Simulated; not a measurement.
# Mg4Pd8Tb8, PBE: a self-consistent calculation at fixed positions

Program: an electronic-structure code (development build), plane waves with its own PAW datasets. The cell is a slab in vacuum. It was generated, and needn't be a real material.

## Input

Lengths are in Å, energies in eV and positions fractional. Keys for the starting density, mixing and convergence are left out.

```yaml
crystal:
  lattice:
    - [3.842937, 0.0, 0.0]
    - [-0.132742, 7.649879, 0.0]
    - [0.0, 0.0, 25.737814]
  atoms:
    - { symbol: Mg, position: [0.951169, 0.98211, 0.016927] }
    - { symbol: Mg, position: [0.989578, 0.976302, 0.318289] }
    - { symbol: Mg, position: [0.01516, 0.498948, 0.175938] }
    - { symbol: Mg, position: [0.018425, 0.458376, 0.468698] }
    - { symbol: Pd, position: [0.99559, 0.340589, 0.273106] }
    - { symbol: Pd, position: [0.014131, 0.359101, 0.572194] }
    - { symbol: Pd, position: [0.054126, 0.10737, 0.126931] }
    - { symbol: Pd, position: [0.016368, 0.129583, 0.416435] }
    - { symbol: Pd, position: [0.004005, 0.605057, 0.051529] }
    - { symbol: Pd, position: [0.00341, 0.630656, 0.353528] }
    - { symbol: Pd, position: [0.003741, 0.849759, 0.208267] }
    - { symbol: Pd, position: [0.038201, 0.883373, 0.493378] }
    - { symbol: Tb, position: [0.541854, 0.17132, 0.217767] }
    - { symbol: Tb, position: [0.558752, 0.108201, 0.511231] }
    - { symbol: Tb, position: [0.519219, 0.330041, 0.070033] }
    - { symbol: Tb, position: [0.51836, 0.348395, 0.37634] }
    - { symbol: Tb, position: [0.532981, 0.855388, 0.110871] }
    - { symbol: Tb, position: [0.552315, 0.825744, 0.415217] }
    - { symbol: Tb, position: [0.558806, 0.644788, 0.266618] }
    - { symbol: Tb, position: [0.523144, 0.62737, 0.570085] }
kpoints:
  mp_grid: { grid: [5, 3, 1], shift: [0.0, 0.5, 0.0] }
magnetization:
  spin_polarized: false
scf:
  occupations: { method: fermi_dirac }
  lower_state_search: "off"
hamiltonian:
  pseudopotentials: { kind: paw }
  xc: pbe
basis:
  ecutwfc: 420
```

## Result

- Free energy: -142996.2129 eV per cell, -7149.8106 eV per atom (its zero depends on the PAW datasets)
- Energy extrapolated to zero smearing: -142992.7670 eV per cell
- Valence electrons: 336
- k-points at the start of the run: 8
- Spin: not polarised

Electrons near each atom are the smooth valence density's integral over a sphere (radii in Å: Mg 1.40, Pd 1.40, Tb 1.40). The spheres may overlap, only waves up to 11 Å⁻¹ are summed, and the values aren't ionic charges.

| Atom | Electrons |
|---|---|
| Mg 1 | 8.80 |
| Mg 2 | 8.95 |
| Mg 3 | 8.94 |
| Mg 4 | 8.94 |
| Pd 5 | 17.38 |
| Pd 6 | 17.24 |
| Pd 7 | 17.39 |
| Pd 8 | 17.43 |
| Pd 9 | 17.18 |
| Pd 10 | 17.37 |
| Pd 11 | 17.30 |
| Pd 12 | 17.46 |
| Tb 13 | 16.95 |
| Tb 14 | 17.00 |
| Tb 15 | 16.86 |
| Tb 16 | 16.95 |
| Tb 17 | 16.91 |
| Tb 18 | 16.98 |
| Tb 19 | 16.94 |
| Tb 20 | 16.84 |

Long-wave Fourier components of the smooth valence density, as its integral over the cell times exp(-iG·r), in electrons:

| h k l | d, Å | Re | Im |
|---|---|---|---|
| 0 0 1 | 25.738 | -60.5 | -161 |
| 0 0 2 | 12.869 | 39.4 | -28.8 |
| 0 0 3 | 8.579 | -29.5 | -21.7 |
| 0 1 0 | 7.650 | 1.83 | -2.82 |
| 0 1 1 | 7.333 | 5.67 | -5.45 |
| 0 1 -1 | 7.333 | 5.48 | 12.0 |
| 0 1 2 | 6.576 | 8.19 | -0.51 |
| 0 1 -2 | 6.576 | 16.7 | 0.25 |
| 0 0 4 | 6.434 | 5.92 | -37.9 |
| 0 1 3 | 5.710 | -41.7 | -22.3 |
| 0 1 -3 | 5.710 | -45.3 | 33.2 |
| 0 0 5 | 5.148 | 6.57 | -11.7 |
| 0 1 4 | 4.924 | 10.1 | 52.7 |
| 0 1 -4 | 4.924 | 10.2 | -47.5 |

This state isn't known to be the ground state.
